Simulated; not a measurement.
# Ga2Se4Be, Hartree-Fock: a self-consistent calculation at fixed positions

Program: an electronic-structure code (development build), plane waves with its own PAW datasets. The cell is a known structure type with other elements put in, at an estimated volume. It was generated, and needn't be a real material.

## Input

Lengths are in Å, energies in eV and positions fractional. Keys for the starting density, mixing and convergence are left out.

```yaml
crystal:
  lattice:
    - [0.0, 5.15296, 0.0]
    - [5.15296, 0.0, 0.0]
    - [2.57648, 2.57648, -4.984512]
  atoms:
    - { symbol: Ga, position: [0.75, 0.25, 0.5] }
    - { symbol: Se, position: [0.3738, 0.4384, 0.7104] }
    - { symbol: Se, position: [0.5616, 0.0842, 0.2896] }
    - { symbol: Se, position: [0.9158, 0.8512, 0.7104] }
    - { symbol: Se, position: [0.1488, 0.6262, 0.2896] }
    - { symbol: Ga, position: [0.5, 0.5, 0.0] }
    - { symbol: Be, position: [0.0, 0.0, 0.0] }
kpoints:
  mp_grid: { grid: [3, 3, 2], shift: [0, 0, 0] }
magnetization:
  spin_polarized: false
scf:
  occupations: { method: fermi_dirac, width: 0.0138 }
hamiltonian:
  pseudopotentials: { kind: paw }
  xc: hf
basis:
  ecutwfc: 420
```

## Result

The hybrid ran on the mesh above. Its free energy and density were then corrected to a 4×4×4 mesh, by adding the change that a PBE run showed between the two meshes.

- Free energy: -29301.2512 eV per cell, -4185.8930 eV per atom (its zero depends on the PAW datasets)
- Valence electrons: 92
- k-points at the start of the run: 10
- Spin: not polarised

Electrons near each atom are the smooth valence density's integral over a sphere (radii in Å: Ga 1.40, Se 1.40, Be 1.31). The spheres may overlap, only waves up to 11 Å⁻¹ are summed, and the values aren't ionic charges.

| Atom | Electrons |
|---|---|
| Ga 1 | 12.40 |
| Se 2 | 15.34 |
| Se 3 | 15.34 |
| Se 4 | 15.34 |
| Se 5 | 15.34 |
| Ga 6 | 12.57 |
| Be 7 | 1.61 |

Long-wave Fourier components of the smooth valence density, as its integral over the cell times exp(-iG·r), in electrons:

| h k l | d, Å | Re | Im |
|---|---|---|---|
| 0 0 1 | 4.984 | -12.3 | 0.00 |
| 0 1 0 | 4.578 | -12.0 | -2.26 |
| 0 1 1 | 4.578 | -12.0 | 2.26 |
| 1 0 0 | 4.578 | -12.0 | 2.25 |
| 1 0 1 | 4.578 | -12.0 | -2.26 |
| 1 1 1 | 3.644 | -1.02 | 0.00 |
| 1 -1 0 | 3.644 | -1.02 | 0.00 |
| 1 1 0 | 2.942 | 18.8 | 40.1 |
| 1 1 2 | 2.942 | 18.8 | -40.1 |
| 1 -1 1 | 2.942 | 18.8 | 40.1 |
| 1 -1 -1 | 2.942 | 18.8 | -40.1 |
| 0 1 2 | 2.793 | -5.70 | -12.0 |
| 0 1 -1 | 2.793 | -5.70 | 12.0 |
| 1 0 2 | 2.793 | -5.70 | 12.0 |

This state isn't known to be the ground state.
